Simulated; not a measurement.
# Mo2Se2, HSE06: a self-consistent calculation at fixed positions

Program: an electronic-structure code (development build), plane waves with its own PAW datasets. The cell is a known structure type with other elements put in, then strained and with its atoms displaced. It was generated, and needn't be a real material.

## Input

Lengths are in Å, energies in eV and positions fractional. Keys for the starting density, mixing and convergence are left out.

```yaml
crystal:
  lattice:
    - [1.748847, 3.023959, 0.086723]
    - [-1.75779, 3.029122, -0.00803]
    - [0.165598, 0.079404, 6.151559]
  atoms:
    - { symbol: Mo, position: [0.986091, 0.049432, 0.980811], spin: 2.0 }
    - { symbol: Mo, position: [0.92054, 0.049269, 0.471309], spin: 2.0 }
    - { symbol: Se, position: [0.354351, 0.327538, 0.282349] }
    - { symbol: Se, position: [0.673227, 0.639404, 0.777702] }
kpoints:
  mp_grid: { grid: [6, 6, 3], shift: [0, 0, 0] }
magnetization:
  spin_polarized: true
scf:
  occupations: { method: cold, width: 0.2706 }
hamiltonian:
  pseudopotentials: { kind: paw }
  xc: hse06
basis:
  ecutwfc: 420
```

## Result

- Free energy: -20854.8496 eV per cell, -5213.7124 eV per atom (its zero depends on the PAW datasets)
- Energy extrapolated to zero smearing: -20854.8546 eV per cell
- Valence electrons: 60
- k-points at the start of the run: 56
- Spin: collinear
- Total spin moment of the cell: about 1.2 μB

Electrons near each atom are the smooth valence density's integral over a sphere (radii in Å: Mo 1.40, Se 1.40). The spheres may overlap, only waves up to 11 Å⁻¹ are summed, and the values aren't ionic charges. The spin moments are the program's own, from other spheres that don't overlap.

| Atom | Electrons | Spin moment, μB |
|---|---|---|
| Mo 1 | 13.04 | 0.40 |
| Mo 2 | 13.19 | 0.39 |
| Se 3 | 15.89 | 0.01 |
| Se 4 | 15.74 | 0.01 |

Long-wave Fourier components of the smooth valence density, as its integral over the cell times exp(-iG·r), in electrons:

| h k l | d, Å | Re | Im |
|---|---|---|---|
| 0 0 1 | 6.143 | -0.31 | -0.63 |
| 0 0 2 | 3.072 | -5.36 | 13.1 |
| 0 1 0 | 3.037 | 2.79 | -6.12 |
| 1 0 0 | 3.026 | 2.88 | 5.49 |
| 1 1 0 | 3.026 | 6.61 | -0.42 |
| 1 0 1 | 2.781 | -15.0 | 1.68 |
| 0 1 -1 | 2.760 | 16.6 | 5.42 |
| 1 1 1 | 2.743 | 19.0 | -6.57 |
| 1 1 -1 | 2.687 | -18.4 | -6.19 |
| 0 1 1 | 2.687 | -16.5 | 0.97 |
| 1 0 -1 | 2.653 | 17.1 | -0.62 |
| 1 0 2 | 2.223 | 17.0 | 1.33 |
| 0 1 -2 | 2.197 | 16.3 | -1.75 |
| 1 1 2 | 2.184 | 15.3 | 0.63 |

This state isn't known to be the ground state.
